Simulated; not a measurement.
# Cr4H4, PBE: a self-consistent calculation at fixed positions

Program: an electronic-structure code (development build), plane waves with its own PAW datasets. The cell is a known structure type with other elements put in, at an estimated volume. It was generated, and needn't be a real material.

## Input

Lengths are in Å, energies in eV and positions fractional. Keys for the starting density, mixing and convergence are left out.

```yaml
crystal:
  lattice:
    - [0.0, 4.96898, 0.0]
    - [-1.434422, 2.48449, 4.575473]
    - [1.434422, 2.48449, 4.575473]
  atoms:
    - { symbol: Cr, position: [0.333335, 5.0e-06, 0.999995], spin: 3, spin_axis: [0.20311, 0.73416, 0.64788] }
    - { symbol: Cr, position: [0.833335, 0.500005, 0.499995], spin: 3, spin_axis: [-0.29885, 0.04495, -0.95324] }
    - { symbol: Cr, position: [0.416665, 0.250005, 0.249995], spin: 3, spin_axis: [0.20311, 0.73416, 0.64788] }
    - { symbol: Cr, position: [0.916665, 0.750005, 0.749995], spin: 3, spin_axis: [-0.29885, 0.04495, -0.95324] }
    - { symbol: H, position: [0.140835, 0.192505, 0.192495] }
    - { symbol: H, position: [0.640835, 0.692505, 0.692495] }
    - { symbol: H, position: [0.224165, 0.442505, 0.442495] }
    - { symbol: H, position: [0.724165, 0.942505, 0.942495] }
kpoints:
  mp_grid: { grid: [4, 7, 7], shift: [0.5, 0.0, 0.0] }
magnetization:
  noncollinear: true
  spin_orbit: false
scf:
  occupations: { method: fermi_dirac }
hamiltonian:
  pseudopotentials: { kind: paw }
  xc: pbe
basis:
  ecutwfc: 420
```

## Result

- Free energy: -13572.8699 eV per cell, -1696.6087 eV per atom (its zero depends on the PAW datasets)
- Energy extrapolated to zero smearing: -13572.7786 eV per cell
- Valence electrons: 60
- k-points at the start of the run: 196 (the crystal's symmetry wasn't imposed)
- Spin: spinor wavefunctions
- Total spin moment of the cell: about (0.0, 0.0, 0.0) μB

Electrons near each atom are the smooth valence density's integral over a sphere (radii in Å: Cr 1.40, H 0.66). The spheres may overlap, only waves up to 11 Å⁻¹ are summed, and the values aren't ionic charges. The spin moments are the program's own, under a smooth weight round each atom that overlaps its neighbours', so an atom can show some of a neighbour's spin and they needn't add up to the total.

| Atom | Electrons | Spin moment (x, y, z), μB |
|---|---|---|
| Cr 1 | 13.63 | 0.19, 1.38, 0.61 |
| Cr 2 | 13.63 | -0.19, -1.38, -0.61 |
| Cr 3 | 13.63 | 0.41, -0.64, 1.32 |
| Cr 4 | 13.63 | -0.41, 0.64, -1.32 |
| H 5 | 0.80 | -0.03, 0.22, -0.08 |
| H 6 | 0.80 | 0.03, -0.22, 0.08 |
| H 7 | 0.80 | 0.07, 0.09, 0.21 |
| H 8 | 0.80 | -0.07, -0.09, -0.21 |

Long-wave Fourier components of the smooth valence density, as the integral over the cell of the density times exp(-iG·r), in electrons:

| h k l | d, Å | Re | Im |
|---|---|---|---|
| 1 0 1 | 2.485 | -17.3 | 0.00 |
| 1 1 0 | 2.485 | -17.3 | 0.00 |
| 2 1 1 | 2.485 | -17.3 | 0.00 |
| 0 2 2 | 2.288 | 30.3 | 2.02 |
| 1 0 -1 | 2.183 | 1.12 | -23.6 |
| 1 1 2 | 2.183 | -1.12 | -23.6 |
| 1 2 1 | 2.183 | -1.12 | -23.6 |
| 1 -1 0 | 2.183 | 1.12 | -23.6 |
| 2 0 0 | 2.183 | -1.12 | 23.6 |
| 2 2 2 | 2.183 | 1.12 | 23.6 |
| 1 2 3 | 1.683 | -10.8 | -0.66 |
| 1 -2 -1 | 1.683 | -10.8 | 0.66 |
| 1 -1 -2 | 1.683 | -10.8 | 0.66 |
| 1 3 2 | 1.683 | -10.8 | -0.66 |

This state isn't known to be the ground state.
